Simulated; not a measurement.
# Lu2Si2O7, PBE with spin-orbit coupling: a self-consistent calculation at fixed positions

Program: an electronic-structure code (development build), plane waves with its own PAW datasets. The cell matches entry 8100597 of the Crystallography Open Database, at 1.033 times its volume per atom.

## Input

Lengths are in Å, energies in eV and positions fractional. Keys for the starting density, mixing and convergence are left out.

```yaml
crystal:
  lattice:
    - [3.417498, 4.465187, 0.0]
    - [3.417498, -4.465187, 0.0]
    - [0.989295, 0.0, -4.658269]
  atoms:
    - { symbol: Lu, position: [0.30718, 0.69282, 0.0] }
    - { symbol: Lu, position: [0.69282, 0.30718, 0.0] }
    - { symbol: Si, position: [0.2196, 0.2196, 0.5879] }
    - { symbol: Si, position: [0.7804, 0.7804, 0.4121] }
    - { symbol: O, position: [0.0, 0.0, 0.5] }
    - { symbol: O, position: [0.3832, 0.3832, 0.2844] }
    - { symbol: O, position: [0.6168, 0.6168, 0.7156] }
    - { symbol: O, position: [0.3877, 0.0857, 0.78] }
    - { symbol: O, position: [0.9143, 0.6123, 0.22] }
    - { symbol: O, position: [0.6123, 0.9143, 0.22] }
    - { symbol: O, position: [0.0857, 0.3877, 0.78] }
kpoints:
  mp_grid: { grid: [4, 4, 4], shift: [0.5, 0.5, 0.0] }
magnetization:
  noncollinear: true
  spin_orbit: true
scf:
  occupations: { method: fermi_dirac }
hamiltonian:
  pseudopotentials: { kind: paw_fr }
  xc: pbe
basis:
  ecutwfc: 420
```

## Result

- Free energy: -34760.5516 eV per cell, -3160.0501 eV per atom (its zero depends on the PAW datasets)
- Energy extrapolated to zero smearing: -34760.5516 eV per cell
- Valence electrons: 100
- k-points at the start of the run: 22
- Spin: spinor wavefunctions, with every site's spin moment under 0.01 μB

Electrons near each atom are the smooth valence density's integral over a sphere (radii in Å: Lu 1.40, Si 1.40, O 0.95). The spheres may overlap, only waves up to 11 Å⁻¹ are summed, and the values aren't ionic charges.

| Atom | Electrons |
|---|---|
| Lu 1 | 23.00 |
| Lu 2 | 23.00 |
| Si 3 | 6.97 |
| Si 4 | 6.97 |
| O 5 | 5.96 |
| O 6 | 5.88 |
| O 7 | 5.88 |
| O 8 | 5.85 |
| O 9 | 5.85 |
| O 10 | 5.85 |
| O 11 | 5.85 |

Long-wave Fourier components of the smooth valence density, as its integral over the cell times exp(-iG·r), in electrons:

| h k l | d, Å | Re | Im |
|---|---|---|---|
| 0 1 0 | 5.352 | -15.9 | 0.00 |
| 1 0 0 | 5.352 | -15.9 | 0.00 |
| 0 0 1 | 4.658 | 34.2 | 0.00 |
| 1 -1 0 | 4.465 | -17.5 | 0.00 |
| 0 1 1 | 3.845 | -10.8 | 0.00 |
| 1 0 1 | 3.845 | -10.8 | 0.00 |
| 1 1 0 | 3.343 | 20.7 | 0.00 |
| 0 1 -1 | 3.256 | -21.8 | 0.00 |
| 1 0 -1 | 3.256 | -21.8 | 0.00 |
| 1 -1 1 | 3.224 | -36.7 | 0.00 |
| 1 -1 -1 | 3.224 | -36.7 | 0.00 |
| 1 1 1 | 3.030 | 40.2 | 0.00 |
| 1 -2 0 | 2.719 | 25.4 | 0.00 |
| 2 -1 0 | 2.719 | 25.4 | 0.00 |

This state isn't known to be the ground state.
